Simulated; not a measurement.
# Sc10Sn6, r2SCAN: a self-consistent calculation at fixed positions

Program: an electronic-structure code (development build), plane waves with its own PAW datasets. The cell is a known structure type with other elements put in, at an estimated volume, with no exact symmetry. It was generated, and needn't be a real material.

## Input

Lengths are in Å, energies in eV and positions fractional. Keys for the starting density, mixing and convergence are left out.

```yaml
crystal:
  lattice:
    - [8.26658561, 0.10720983, 0.0217568]
    - [-4.04044634, 6.90775941, 0.04168872]
    - [0.01577773, 0.04401802, 5.99862437]
  atoms:
    - { symbol: Sc, position: [0.20277, 0.981009, 0.2593] }
    - { symbol: Sc, position: [0.212099, 0.239776, 0.768416] }
    - { symbol: Sc, position: [0.971034, 0.24031, 0.253549] }
    - { symbol: Sc, position: [0.815453, 0.039925, 0.787418] }
    - { symbol: Sc, position: [0.775771, 0.741624, 0.285462] }
    - { symbol: Sc, position: [0.044182, 0.797039, 0.766877] }
    - { symbol: Sc, position: [0.324485, 0.675692, 0.974118] }
    - { symbol: Sc, position: [0.636947, 0.348743, 0.522934] }
    - { symbol: Sc, position: [0.655096, 0.318546, 0.944128] }
    - { symbol: Sc, position: [0.305152, 0.661338, 0.521592] }
    - { symbol: Sn, position: [0.632532, 0.018689, 0.243298] }
    - { symbol: Sn, position: [0.554091, 0.567327, 0.699499] }
    - { symbol: Sn, position: [0.00709, 0.596756, 0.254361] }
    - { symbol: Sn, position: [0.444104, 0.040451, 0.723283] }
    - { symbol: Sn, position: [0.341025, 0.372082, 0.26834] }
    - { symbol: Sn, position: [0.015954, 0.399276, 0.658493] }
kpoints:
  mp_grid: { grid: [3, 3, 3], shift: [0.5, 0.5, 0.0] }
magnetization:
  spin_polarized: false
scf:
  occupations: { method: gaussian, width: 0.1222 }
  lower_state_search: "off"
hamiltonian:
  pseudopotentials: { kind: paw }
  xc: r2scan
basis:
  ecutwfc: 500
```

## Result

- Free energy: -57640.4341 eV per cell, -3602.5271 eV per atom (its zero depends on the PAW datasets)
- Energy extrapolated to zero smearing: -57640.4017 eV per cell
- Valence electrons: 194
- k-points at the start of the run: 14
- Spin: not polarised

Electrons near each atom are the smooth valence density's integral over a sphere (radii in Å: Sc 1.40, Sn 1.40). The spheres may overlap, only waves up to 11 Å⁻¹ are summed, and the values aren't ionic charges.

| Atom | Electrons |
|---|---|
| Sc 1 | 9.52 |
| Sc 2 | 9.67 |
| Sc 3 | 9.82 |
| Sc 4 | 9.53 |
| Sc 5 | 9.47 |
| Sc 6 | 9.43 |
| Sc 7 | 9.58 |
| Sc 8 | 10.02 |
| Sc 9 | 9.76 |
| Sc 10 | 9.95 |
| Sn 11 | 12.54 |
| Sn 12 | 12.69 |
| Sn 13 | 12.71 |
| Sn 14 | 12.74 |
| Sn 15 | 12.55 |
| Sn 16 | 12.84 |

Long-wave Fourier components of the smooth valence density, as the integral over the cell of the density times exp(-iG·r), in electrons:

| h k l | d, Å | Re | Im |
|---|---|---|---|
| 1 0 0 | 7.189 | -3.77 | -6.84 |
| 1 -1 0 | 7.026 | -12.6 | 3.56 |
| 0 1 0 | 6.959 | -12.5 | -10.3 |
| 0 0 1 | 5.998 | -12.7 | 4.58 |
| 1 0 1 | 4.633 | 3.59 | -9.37 |
| 1 0 -1 | 4.579 | -2.68 | 12.0 |
| 0 1 1 | 4.577 | 17.4 | -0.66 |
| 1 -1 -1 | 4.569 | -2.70 | 0.96 |
| 1 -1 1 | 4.554 | 0.18 | -0.19 |
| 0 1 -1 | 4.511 | 6.10 | 2.32 |
| 2 -1 0 | 4.132 | -4.99 | 2.29 |
| 1 1 0 | 4.092 | 2.28 | 11.4 |
| 1 -2 0 | 4.001 | -14.0 | -0.09 |
| 2 0 0 | 3.595 | 3.50 | -7.97 |

This state isn't known to be the ground state.
